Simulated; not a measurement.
# Pt6Ba6, PBE: a self-consistent calculation at fixed positions

Program: an electronic-structure code (development build), plane waves with its own PAW datasets. The cell is a slab in vacuum. It was generated, and needn't be a real material.

## Input

Lengths are in Å, energies in eV and positions fractional. Keys for the starting density, mixing and convergence are left out.

```yaml
crystal:
  lattice:
    - [4.944055, 0.0, 0.0]
    - [-0.400413, -5.061722, 0.0]
    - [0.0, 0.0, 24.91339]
  atoms:
    - { symbol: Pt, position: [0.088964, 0.997288, 0.028661] }
    - { symbol: Pt, position: [0.559718, 0.019087, 0.209412] }
    - { symbol: Pt, position: [0.060381, 0.071138, 0.38612] }
    - { symbol: Pt, position: [0.092006, 0.508666, 0.029155] }
    - { symbol: Pt, position: [0.565912, 0.55929, 0.208805] }
    - { symbol: Pt, position: [0.020299, 0.563214, 0.386919] }
    - { symbol: Ba, position: [0.576863, 0.247194, 0.090642] }
    - { symbol: Ba, position: [0.046763, 0.300754, 0.269932] }
    - { symbol: Ba, position: [0.531709, 0.331272, 0.447499] }
    - { symbol: Ba, position: [0.070237, 0.773949, 0.152504] }
    - { symbol: Ba, position: [0.545716, 0.804204, 0.325875] }
    - { symbol: Ba, position: [0.002275, 0.860578, 0.506627] }
kpoints:
  mp_grid: { grid: [4, 4, 1], shift: [0.0, 0.0, 0.0] }
magnetization:
  spin_polarized: false
scf:
  occupations: { method: fermi_dirac }
  lower_state_search: "off"
hamiltonian:
  pseudopotentials: { kind: paw }
  xc: pbe
basis:
  ecutwfc: 420
```

## Result

- Free energy: -110839.2972 eV per cell, -9236.6081 eV per atom (its zero depends on the PAW datasets)
- Energy extrapolated to zero smearing: -110839.1698 eV per cell
- Valence electrons: 168
- k-points at the start of the run: 10
- Spin: not polarised

Electrons near each atom are the smooth valence density's integral over a sphere (radii in Å: Pt 1.40, Ba 1.40). The spheres may overlap, only waves up to 11 Å⁻¹ are summed, and the values aren't ionic charges.

| Atom | Electrons |
|---|---|
| Pt 1 | 16.95 |
| Pt 2 | 17.24 |
| Pt 3 | 17.13 |
| Pt 4 | 16.93 |
| Pt 5 | 17.24 |
| Pt 6 | 17.13 |
| Ba 7 | 7.44 |
| Ba 8 | 7.47 |
| Ba 9 | 7.46 |
| Ba 10 | 7.48 |
| Ba 11 | 7.47 |
| Ba 12 | 7.37 |

Long-wave Fourier components of the smooth valence density, as the integral over the cell of the density times exp(-iG·r), in electrons:

| h k l | d, Å | Re | Im |
|---|---|---|---|
| 0 0 1 | 24.913 | 6.37 | -98.9 |
| 0 0 2 | 12.457 | 10.2 | 2.81 |
| 0 0 3 | 8.305 | 12.6 | -29.3 |
| 0 0 4 | 6.228 | 12.4 | 9.95 |
| 0 1 0 | 5.062 | 2.75 | 3.14 |
| 0 0 5 | 4.983 | 54.6 | -20.9 |
| 0 1 1 | 4.960 | 1.60 | -1.20 |
| 0 1 -1 | 4.960 | -2.95 | -0.59 |
| 1 0 0 | 4.929 | 26.2 | -10.6 |
| 1 0 1 | 4.835 | -0.87 | -4.63 |
| 1 0 -1 | 4.835 | -6.58 | -11.2 |
| 0 1 2 | 4.689 | 4.18 | -6.41 |
| 0 1 -2 | 4.689 | -2.27 | -1.59 |
| 1 0 2 | 4.583 | 50.3 | 2.72 |

This state isn't known to be the ground state.
